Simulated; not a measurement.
# Rh4Y2, a composed functional: a self-consistent calculation at fixed positions

Program: an electronic-structure code (development build), plane waves with its own PAW datasets. The cell is strained, with displaced atoms. It was generated, and needn't be a real material.

## Input

Lengths are in Å, energies in eV and positions fractional. Keys for the starting density, mixing and convergence are left out.

```yaml
crystal:
  lattice:
    - [0.110571, 3.758641, 3.833441]
    - [3.758471, 0.020147, 3.923866]
    - [3.669176, 3.759771, 0.109441]
  atoms:
    - { symbol: Rh, position: [0.633656, 0.621371, 0.627835] }
    - { symbol: Rh, position: [0.144769, 0.611836, 0.629242] }
    - { symbol: Rh, position: [0.641036, 0.633821, 0.12442] }
    - { symbol: Rh, position: [0.587325, 0.130251, 0.645983] }
    - { symbol: "Y", position: [0.957045, 0.014035, 0.029388] }
    - { symbol: "Y", position: [0.280337, 0.245458, 0.263896] }
kpoints:
  mp_grid: { grid: [4, 4, 4], shift: [0.0, 0.5, 0.0] }
magnetization:
  spin_polarized: false
scf:
  occupations: { method: fermi_dirac, width: 0.0562 }
  lower_state_search: "off"
hamiltonian:
  pseudopotentials: { kind: paw }
  xc: { exchange: { b88: 0.21, rpbe: 0.79 }, correlation: pbesol }
basis:
  ecutwfc: 420
```

## Result

- Free energy: -33415.4986 eV per cell, -5569.2498 eV per atom (its zero depends on the PAW datasets)
- Energy extrapolated to zero smearing: -33415.4805 eV per cell
- Valence electrons: 90
- k-points at the start of the run: 32
- Spin: not polarised

Electrons near each atom are the smooth valence density's integral over a sphere (radii in Å: Rh 1.40, Y 1.40). The spheres may overlap, only waves up to 11 Å⁻¹ are summed, and the values aren't ionic charges.

| Atom | Electrons |
|---|---|
| Rh 1 | 16.43 |
| Rh 2 | 16.48 |
| Rh 3 | 16.46 |
| Rh 4 | 16.48 |
| Y 5 | 9.01 |
| Y 6 | 9.03 |

Long-wave Fourier components of the smooth valence density, as its integral over the cell times exp(-iG·r), in electrons:

| h k l | d, Å | Re | Im |
|---|---|---|---|
| 1 1 1 | 4.413 | -10.7 | -10.9 |
| 0 1 0 | 4.381 | -12.3 | 10.3 |
| 0 0 1 | 4.244 | -10.6 | 11.9 |
| 1 0 0 | 4.242 | -15.0 | 11.6 |
| 1 1 0 | 3.820 | -4.46 | 2.17 |
| 1 0 1 | 3.749 | 3.74 | 2.26 |
| 0 1 1 | 3.655 | 3.19 | -1.53 |
| 1 2 1 | 2.714 | 8.80 | -3.45 |
| 2 1 1 | 2.682 | 7.88 | 2.64 |
| 0 1 -1 | 2.669 | 8.90 | 2.03 |
| 1 1 2 | 2.624 | 8.48 | -1.69 |
| 1 -1 0 | 2.610 | 8.77 | -1.14 |
| 1 0 -1 | 2.573 | 7.51 | 6.32 |
| 2 2 1 | 2.329 | 16.1 | -12.2 |

This state isn't known to be the ground state.
